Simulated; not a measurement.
# TaAl3, a composed functional: a self-consistent calculation at fixed positions

Program: an electronic-structure code (development build), plane waves with its own PAW datasets. The cell is strained, with displaced atoms. It was generated, and needn't be a real material.

## Input

Lengths are in Å, energies in eV and positions fractional. Keys for the starting density, mixing and convergence are left out.

```yaml
crystal:
  lattice:
    - [0.00842, 3.882443, -0.001076]
    - [3.892361, 0.00842, -0.014339]
    - [1.96633, 1.946627, -4.333584]
  atoms:
    - { symbol: Ta, position: [0.45653, 0.499185, 0.014342] }
    - { symbol: Al, position: [0.954023, 0.910083, 0.057458] }
    - { symbol: Al, position: [0.73583, 0.177282, 0.48097] }
    - { symbol: Al, position: [0.263008, 0.769723, 0.478106] }
kpoints:
  mp_grid: { grid: [5, 5, 4], shift: [0.5, 0.0, 0.5] }
magnetization:
  spin_polarized: false
scf:
  occupations: { method: fermi_dirac }
  lower_state_search: "off"
hamiltonian:
  pseudopotentials: { kind: paw }
  xc: { exchange: pbe, correlation: pbe }
basis:
  ecutwfc: 420
```

## Result

- Free energy: -11545.0491 eV per cell, -2886.2623 eV per atom (its zero depends on the PAW datasets)
- Energy extrapolated to zero smearing: -11545.0385 eV per cell
- Valence electrons: 22
- k-points at the start of the run: 50
- Spin: not polarised

Electrons near each atom are the smooth valence density's integral over a sphere (radii in Å: Ta 1.40, Al 1.40). The spheres may overlap, only waves up to 11 Å⁻¹ are summed, and the values aren't ionic charges.

| Atom | Electrons |
|---|---|
| Ta 1 | 11.30 |
| Al 2 | 2.45 |
| Al 3 | 2.39 |
| Al 4 | 2.38 |

Long-wave Fourier components of the smooth valence density, as its integral over the cell times exp(-iG·r), in electrons:

| h k l | d, Å | Re | Im |
|---|---|---|---|
| 0 0 1 | 4.326 | 7.65 | -1.75 |
| 0 1 1 | 3.559 | -7.51 | 0.78 |
| 1 0 1 | 3.543 | -6.67 | -1.48 |
| 1 0 0 | 3.541 | -6.86 | -1.90 |
| 0 1 0 | 3.540 | -6.53 | 0.60 |
| 1 1 1 | 2.755 | 5.52 | 1.08 |
| 1 -1 0 | 2.743 | 5.30 | 1.61 |
| 1 1 2 | 2.329 | 4.56 | 0.47 |
| 0 1 2 | 2.325 | -4.28 | 0.83 |
| 1 -1 -1 | 2.321 | 4.25 | 1.54 |
| 1 1 0 | 2.318 | 4.30 | 1.24 |
| 1 0 2 | 2.316 | -4.38 | -0.43 |
| 1 0 -1 | 2.314 | -4.07 | -1.55 |
| 1 -1 1 | 2.311 | 4.38 | 0.76 |

This state isn't known to be the ground state.
